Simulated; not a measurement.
# TiBr, PBE: a self-consistent calculation at fixed positions

Program: an electronic-structure code (development build), plane waves with its own PAW datasets. The cell is a known structure type with other elements put in, at an estimated volume. It was generated, and needn't be a real material.

## Input

Lengths are in Å, energies in eV and positions fractional. Keys for the starting density, mixing and convergence are left out.

```yaml
crystal:
  lattice:
    - [0.0, 2.810146, 2.810146]
    - [2.810146, 0.0, 2.810146]
    - [2.810146, 2.810146, 0.0]
  atoms:
    - { symbol: Ti, position: [0.0, 0.0, 0.0] }
    - { symbol: Br, position: [0.5, 0.5, 0.5] }
kpoints:
  mp_grid: { grid: [6, 6, 6], shift: [0.0, 0.0, 0.0] }
magnetization:
  spin_polarized: false
scf:
  occupations: { method: gaussian, width: 0.0227 }
  lower_state_search: "off"
hamiltonian:
  pseudopotentials: { kind: paw }
  xc: pbe
basis:
  ecutwfc: 420
```

## Result

- Free energy: -5282.3294 eV per cell, -2641.1647 eV per atom (its zero depends on the PAW datasets)
- Energy extrapolated to zero smearing: -5282.3287 eV per cell
- Valence electrons: 19
- k-points at the start of the run: 16
- Spin: not polarised

Electrons near each atom are the smooth valence density's integral over a sphere (radii in Å: Ti 1.40, Br 1.40). The spheres may overlap, only waves up to 11 Å⁻¹ are summed, and the values aren't ionic charges.

| Atom | Electrons |
|---|---|
| Ti 1 | 10.66 |
| Br 2 | 6.18 |

Long-wave Fourier components of the smooth valence density, as its integral over the cell times exp(-iG·r), in electrons:

| h k l | d, Å | Re | Im |
|---|---|---|---|
| 0 0 1 | 3.245 | 4.54 | 0.00 |
| 0 1 0 | 3.245 | 4.54 | 0.00 |
| 1 0 0 | 3.245 | 4.54 | 0.00 |
| 1 1 1 | 3.245 | 4.54 | 0.00 |
| 0 1 1 | 2.810 | 9.36 | 0.00 |
| 1 0 1 | 2.810 | 9.36 | 0.00 |
| 1 1 0 | 2.810 | 9.36 | 0.00 |
| 0 1 -1 | 1.987 | 5.66 | 0.00 |
| 1 0 -1 | 1.987 | 5.66 | 0.00 |
| 1 1 2 | 1.987 | 5.66 | 0.00 |
| 1 2 1 | 1.987 | 5.66 | 0.00 |
| 1 -1 0 | 1.987 | 5.66 | 0.00 |
| 2 1 1 | 1.987 | 5.66 | 0.00 |
| 0 1 2 | 1.695 | 3.72 | 0.00 |

This state isn't known to be the ground state.
